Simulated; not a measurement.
# Pb2Ti2O6, PBE +U: a self-consistent calculation at fixed positions

Program: an electronic-structure code (development build), plane waves with its own PAW datasets. The cell matches entry 2107534 of the Crystallography Open Database, at 1.039 times its volume per atom.

## Input

Lengths are in Å, energies in eV and positions fractional. Keys for the starting density, mixing and convergence are left out.

```yaml
crystal:
  lattice:
    - [4.02435507, 0.0, 4.02435507]
    - [0.0, 4.02435507, 0.0]
    - [4.02435507, 0.0, -4.02435507]
  atoms:
    - { symbol: Pb, position: [0.0, 0.0, 0.0] }
    - { symbol: Pb, position: [0.5, 0.0, 0.5] }
    - { symbol: Ti, position: [0.0, 0.5, 0.5] }
    - { symbol: Ti, position: [0.5, 0.5, 0.0] }
    - { symbol: O, position: [0.25, 0.5, 0.75] }
    - { symbol: O, position: [0.75, 0.5, 0.25] }
    - { symbol: O, position: [0.0, 0.0, 0.5] }
    - { symbol: O, position: [0.5, 0.0, 0.0] }
    - { symbol: O, position: [0.25, 0.5, 0.25] }
    - { symbol: O, position: [0.75, 0.5, 0.75] }
kpoints:
  mp_grid: { grid: [3, 5, 3], shift: [0.0, 0.0, 0.0] }
magnetization:
  spin_polarized: false
scf:
  occupations: { method: fermi_dirac, width: 0.076 }
hamiltonian:
  pseudopotentials: { kind: paw }
  xc: pbe
  hubbard:
    projectors: all-electron-ortho-atomic
    sites: [{ species: Ti, l: d, u: 2.2, j: 0.8 }]
basis:
  ecutwfc: 420
```

## Result

- Free energy: -32222.1480 eV per cell, -3222.2148 eV per atom (its zero depends on the PAW datasets)
- Energy extrapolated to zero smearing: -32222.1480 eV per cell
- Valence electrons: 88
- k-points at the start of the run: 9
- Spin: not polarised

Electrons near each atom are the smooth valence density's integral over a sphere (radii in Å: Pb 1.40, Ti 1.40, O 0.95). The spheres may overlap, only waves up to 11 Å⁻¹ are summed, and the values aren't ionic charges.

| Atom | Electrons |
|---|---|
| Pb 1 | 11.75 |
| Pb 2 | 11.75 |
| Ti 3 | 11.52 |
| Ti 4 | 11.52 |
| O 5 | 5.66 |
| O 6 | 5.66 |
| O 7 | 5.66 |
| O 8 | 5.66 |
| O 9 | 5.66 |
| O 10 | 5.66 |

Eigenvalues of the Hubbard occupation matrices (for one spin):

- Ti 3 3d: 0.18 0.18 0.18 0.29 0.29
- Ti 4 3d: 0.18 0.18 0.18 0.29 0.29

Long-wave Fourier components of the smooth valence density, as its integral over the cell times exp(-iG·r), in electrons:

| h k l | d, Å | Re | Im |
|---|---|---|---|
| 0 1 0 | 4.024 | -8.67 | 0.00 |
| 1 0 1 | 4.024 | -8.67 | 0.00 |
| 1 0 -1 | 4.024 | -8.67 | 0.00 |
| 0 0 2 | 2.846 | 19.0 | 0.00 |
| 1 1 1 | 2.846 | 19.0 | 0.00 |
| 1 1 -1 | 2.846 | 19.0 | 0.00 |
| 1 -1 1 | 2.846 | 19.0 | 0.00 |
| 1 -1 -1 | 2.846 | 19.0 | 0.00 |
| 2 0 0 | 2.846 | 19.0 | 0.00 |
| 0 1 2 | 2.324 | 21.4 | 0.00 |
| 0 1 -2 | 2.324 | 21.4 | 0.00 |
| 2 1 0 | 2.324 | 21.4 | 0.00 |
| 2 -1 0 | 2.324 | 21.4 | 0.00 |
| 0 2 0 | 2.012 | 36.6 | 0.00 |

This state isn't known to be the ground state.
